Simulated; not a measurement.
# Zn4Se4, r2SCAN: a self-consistent calculation at fixed positions

Program: an electronic-structure code (development build), plane waves with its own PAW datasets. The cell is a known structure type with other elements put in, at an estimated volume. It was generated, and needn't be a real material.

## Input

Lengths are in Å, energies in eV and positions fractional. Keys for the starting density, mixing and convergence are left out.

```yaml
crystal:
  lattice:
    - [2.001754, 3.467138, 0.0]
    - [-2.001754, 3.467138, 0.0]
    - [0.0, 0.0, 13.079103]
  atoms:
    - { symbol: Zn, position: [0.0, 0.0, 0.0] }
    - { symbol: Zn, position: [0.0, 0.0, 0.5] }
    - { symbol: Zn, position: [0.33333, 0.33334, 0.25] }
    - { symbol: Zn, position: [0.66666, 0.66667, 0.75] }
    - { symbol: Se, position: [0.0, 0.0, 0.1875] }
    - { symbol: Se, position: [0.0, 0.0, 0.6875] }
    - { symbol: Se, position: [0.33333, 0.33334, 0.4375] }
    - { symbol: Se, position: [0.66666, 0.66667, 0.9375] }
kpoints:
  mp_grid: { grid: [5, 5, 2], shift: [0.0, 0.0, 0.5] }
magnetization:
  spin_polarized: false
scf:
  occupations: { method: fermi_dirac }
  lower_state_search: "off"
hamiltonian:
  pseudopotentials: { kind: paw }
  xc: r2scan
basis:
  ecutwfc: 500
```

## Result

- Free energy: -35221.9487 eV per cell, -4402.7436 eV per atom (its zero depends on the PAW datasets)
- Energy extrapolated to zero smearing: -35221.9487 eV per cell
- Valence electrons: 112
- k-points at the start of the run: 5
- Spin: not polarised

Electrons near each atom are the smooth valence density's integral over a sphere (radii in Å: Zn 1.40, Se 1.40). The spheres may overlap, only waves up to 11 Å⁻¹ are summed, and the values aren't ionic charges.

| Atom | Electrons |
|---|---|
| Zn 1 | 11.25 |
| Zn 2 | 11.25 |
| Zn 3 | 11.27 |
| Zn 4 | 11.27 |
| Se 5 | 15.15 |
| Se 6 | 15.15 |
| Se 7 | 15.17 |
| Se 8 | 15.17 |

Long-wave Fourier components of the smooth valence density, as its integral over the cell times exp(-iG·r), in electrons:

| h k l | d, Å | Re | Im |
|---|---|---|---|
| 1 1 0 | 3.467 | 20.9 | 0.00 |
| 0 1 0 | 3.467 | 20.9 | 0.00 |
| 1 0 0 | 3.467 | 20.9 | 0.00 |
| 1 1 1 | 3.351 | 23.1 | -18.7 |
| 1 1 -1 | 3.351 | -23.1 | -18.7 |
| 0 1 1 | 3.351 | -23.1 | 18.7 |
| 0 1 -1 | 3.351 | 23.1 | 18.7 |
| 1 0 1 | 3.351 | -23.1 | 18.7 |
| 1 0 -1 | 3.351 | 23.1 | 18.7 |
| 0 0 4 | 3.270 | 35.1 | 46.1 |
| 1 1 2 | 3.063 | 2.04 | -23.5 |
| 1 1 -2 | 3.063 | 2.04 | 23.5 |
| 0 1 2 | 3.063 | 2.04 | -23.5 |
| 0 1 -2 | 3.063 | 2.04 | 23.5 |

This state isn't known to be the ground state.
